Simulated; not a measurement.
# Se2K3NaO8, r2SCAN: a self-consistent calculation at fixed positions

Program: an electronic-structure code (development build), plane waves with its own PAW datasets. The cell is strained, with displaced atoms. It was generated, and needn't be a real material.

## Input

Lengths are in Å, energies in eV and positions fractional. Keys for the starting density, mixing and convergence are left out.

```yaml
crystal:
  lattice:
    - [6.019568, -0.087933, -0.017858]
    - [-3.085936, 5.055389, 0.057492]
    - [-0.022834, 0.071704, 7.527143]
  atoms:
    - { symbol: Se, position: [0.376952, 0.682785, 0.285423] }
    - { symbol: Se, position: [0.668738, 0.340147, 0.739247] }
    - { symbol: K, position: [0.362104, 0.70909, 0.83312] }
    - { symbol: K, position: [0.666018, 0.345516, 0.187255] }
    - { symbol: K, position: [0.998013, 0.981205, 0.508718] }
    - { symbol: Na, position: [0.93822, 0.948164, 0.013993] }
    - { symbol: O, position: [0.348639, 0.693312, 0.473448] }
    - { symbol: O, position: [0.651856, 0.275223, 0.52963] }
    - { symbol: O, position: [0.195632, 0.381687, 0.188865] }
    - { symbol: O, position: [0.631797, 0.815141, 0.208753] }
    - { symbol: O, position: [0.157146, 0.79968, 0.186892] }
    - { symbol: O, position: [0.368014, 0.166416, 0.821386] }
    - { symbol: O, position: [0.829383, 0.649363, 0.819497] }
    - { symbol: O, position: [0.768239, 0.182312, 0.790071] }
kpoints:
  mp_grid: { grid: [4, 4, 3], shift: [0.5, 0.5, 0.5] }
magnetization:
  spin_polarized: false
scf:
  occupations: { method: fermi_dirac }
  lower_state_search: "off"
hamiltonian:
  pseudopotentials: { kind: paw }
  xc: r2scan
basis:
  ecutwfc: 500
```

## Result

- Free energy: -21614.3080 eV per cell, -1543.8791 eV per atom (its zero depends on the PAW datasets)
- Energy extrapolated to zero smearing: -21614.3080 eV per cell
- Valence electrons: 116
- k-points at the start of the run: 24
- Spin: not polarised

Electrons near each atom are the smooth valence density's integral over a sphere (radii in Å: Se 1.40, K 1.40, Na 1.40, O 0.95). The spheres may overlap, only waves up to 11 Å⁻¹ are summed, and the values aren't ionic charges.

| Atom | Electrons |
|---|---|
| Se 1 | 19.72 |
| Se 2 | 19.65 |
| K 3 | 7.84 |
| K 4 | 7.84 |
| K 5 | 7.79 |
| Na 6 | 8.45 |
| O 7 | 6.19 |
| O 8 | 5.84 |
| O 9 | 5.76 |
| O 10 | 6.27 |
| O 11 | 5.60 |
| O 12 | 5.82 |
| O 13 | 5.79 |
| O 14 | 6.35 |

Long-wave Fourier components of the smooth valence density, as its integral over the cell times exp(-iG·r), in electrons:

| h k l | d, Å | Re | Im |
|---|---|---|---|
| 0 0 1 | 7.526 | 4.18 | -0.62 |
| 1 -1 0 | 5.228 | -10.1 | -1.21 |
| 1 0 0 | 5.092 | -15.5 | 6.37 |
| 0 1 0 | 5.009 | -5.09 | 6.02 |
| 1 -1 -1 | 4.324 | -18.9 | 1.65 |
| 1 -1 1 | 4.264 | 32.2 | -7.78 |
| 1 0 1 | 4.227 | -15.9 | 2.78 |
| 1 0 -1 | 4.208 | 28.1 | 2.16 |
| 0 1 1 | 4.207 | 26.9 | 3.60 |
| 0 1 -1 | 4.134 | -21.3 | -0.30 |
| 0 0 2 | 3.763 | -29.7 | 2.93 |
| 1 -1 -2 | 3.076 | 24.9 | 3.75 |
| 0 1 2 | 3.037 | 9.83 | 1.43 |
| 1 0 2 | 3.034 | 28.7 | -9.61 |

This state isn't known to be the ground state.
